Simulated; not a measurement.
# Mo, PBE: a self-consistent calculation at fixed positions

Program: an electronic-structure code (development build), plane waves with its own PAW datasets. The system is an isolated atom, molecule or cluster in a periodic box.

## Input

Lengths are in Å, energies in eV and positions fractional. Keys for the starting density, mixing and convergence are left out.

```yaml
crystal:
  lattice:
    - [9.434007, 0.0, 0.0]
    - [0.0, 9.1966, 0.0]
    - [0.0, 0.0, 9.248797]
  atoms:
    - { symbol: Mo, position: [0.5, 0.5, 0.5], spin: 6.0 }
kpoints:
  mp_grid: { grid: [1, 1, 1], shift: [0.0, 0.0, 0.0] }
magnetization:
  spin_polarized: true
scf:
  occupations: { method: fermi_dirac }
hamiltonian:
  pseudopotentials: { kind: paw }
  xc: pbe
basis:
  ecutwfc: 420
```

## Result

- Free energy: -4949.7269 eV per cell, -4949.7269 eV per atom (its zero depends on the PAW datasets)
- Energy extrapolated to zero smearing: -4949.7269 eV per cell
- Valence electrons: 14
- k-points at the start of the run: 1
- Spin: collinear
- Total spin moment of the cell: about 6.0 μB

Electrons near each atom are the smooth valence density's integral over a sphere (radii in Å: Mo 1.40). The spheres may overlap, only waves up to 11 Å⁻¹ are summed, and the values aren't ionic charges. The spin moments are the program's own, from other spheres that don't overlap.

| Atom | Electrons | Spin moment, μB |
|---|---|---|
| Mo 1 | 12.23 | 5.99 |

Long-wave Fourier components of the smooth valence density, as its integral over the cell times exp(-iG·r), in electrons:

| h k l | d, Å | Re | Im |
|---|---|---|---|
| 1 0 0 | 9.434 | -13.0 | 0.00 |
| 0 0 1 | 9.249 | -13.0 | 0.00 |
| 0 1 0 | 9.197 | -13.0 | 0.00 |
| 1 0 1 | 6.604 | 12.1 | 0.00 |
| 1 0 -1 | 6.604 | 12.1 | 0.00 |
| 1 1 0 | 6.585 | 12.1 | 0.00 |
| 1 -1 0 | 6.585 | 12.1 | 0.00 |
| 0 1 1 | 6.521 | 12.1 | 0.00 |
| 0 1 -1 | 6.521 | 12.1 | 0.00 |
| 1 1 1 | 5.364 | -11.3 | 0.00 |
| 1 1 -1 | 5.364 | -11.3 | 0.00 |
| 1 -1 1 | 5.364 | -11.3 | 0.00 |
| 1 -1 -1 | 5.364 | -11.3 | 0.00 |
| 2 0 0 | 4.717 | 10.7 | 0.00 |

This state isn't known to be the ground state.
